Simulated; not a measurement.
# Cu2Ce2Ge2, PBE: a self-consistent calculation at fixed positions

Program: an electronic-structure code (development build), plane waves with its own PAW datasets. The cell is a known structure type with other elements put in, at an estimated volume. It was generated, and needn't be a real material.

## Input

Lengths are in Å, energies in eV and positions fractional. Keys for the starting density, mixing and convergence are left out.

```yaml
crystal:
  lattice:
    - [2.219714, 3.844653, 0.0]
    - [-2.219714, 3.844653, 0.0]
    - [0.0, 0.0, 7.618611]
  atoms:
    - { symbol: Cu, position: [0.3333, 0.3334, 0.25] }
    - { symbol: Cu, position: [0.6666, 0.6667, 0.75] }
    - { symbol: Ce, position: [0.0, 0.0, 0.0] }
    - { symbol: Ce, position: [0.0, 0.0, 0.5] }
    - { symbol: Ge, position: [0.3333, 0.3334, 0.75] }
    - { symbol: Ge, position: [0.6666, 0.6667, 0.25] }
kpoints:
  mp_grid: { grid: [5, 5, 3], shift: [0.0, 0.0, 0.5] }
magnetization:
  spin_polarized: false
scf:
  occupations: { method: cold, width: 0.1904 }
  lower_state_search: "off"
hamiltonian:
  pseudopotentials: { kind: paw }
  xc: pbe
basis:
  ecutwfc: 420
```

## Result

- Free energy: -34994.7718 eV per cell, -5832.4620 eV per atom (its zero depends on the PAW datasets)
- Energy extrapolated to zero smearing: -34994.7206 eV per cell
- Valence electrons: 90
- k-points at the start of the run: 18
- Spin: not polarised

Electrons near each atom are the smooth valence density's integral over a sphere (radii in Å: Cu 1.40, Ce 1.40, Ge 1.40). The spheres may overlap, only waves up to 11 Å⁻¹ are summed, and the values aren't ionic charges.

| Atom | Electrons |
|---|---|
| Cu 1 | 18.52 |
| Cu 2 | 18.52 |
| Ce 3 | 9.33 |
| Ce 4 | 9.33 |
| Ge 5 | 13.01 |
| Ge 6 | 13.01 |

Long-wave Fourier components of the smooth valence density, as its integral over the cell times exp(-iG·r), in electrons:

| h k l | d, Å | Re | Im |
|---|---|---|---|
| 0 1 0 | 3.845 | -14.2 | 0.01 |
| 1 0 0 | 3.845 | -14.2 | -0.01 |
| 1 1 0 | 3.845 | -14.2 | 0.00 |
| 0 0 2 | 3.809 | -41.0 | 0.00 |
| 0 1 1 | 3.432 | -8.58 | 0.00 |
| 0 1 -1 | 3.432 | 8.58 | 0.00 |
| 1 0 1 | 3.432 | -8.58 | 0.00 |
| 1 0 -1 | 3.432 | 8.58 | 0.00 |
| 1 1 1 | 3.432 | 8.58 | 0.00 |
| 1 1 -1 | 3.432 | -8.58 | 0.00 |
| 0 1 2 | 2.706 | 30.3 | -0.01 |
| 0 1 -2 | 2.706 | 30.3 | -0.01 |
| 1 0 2 | 2.706 | 30.3 | 0.01 |
| 1 0 -2 | 2.706 | 30.3 | 0.01 |

This state isn't known to be the ground state.
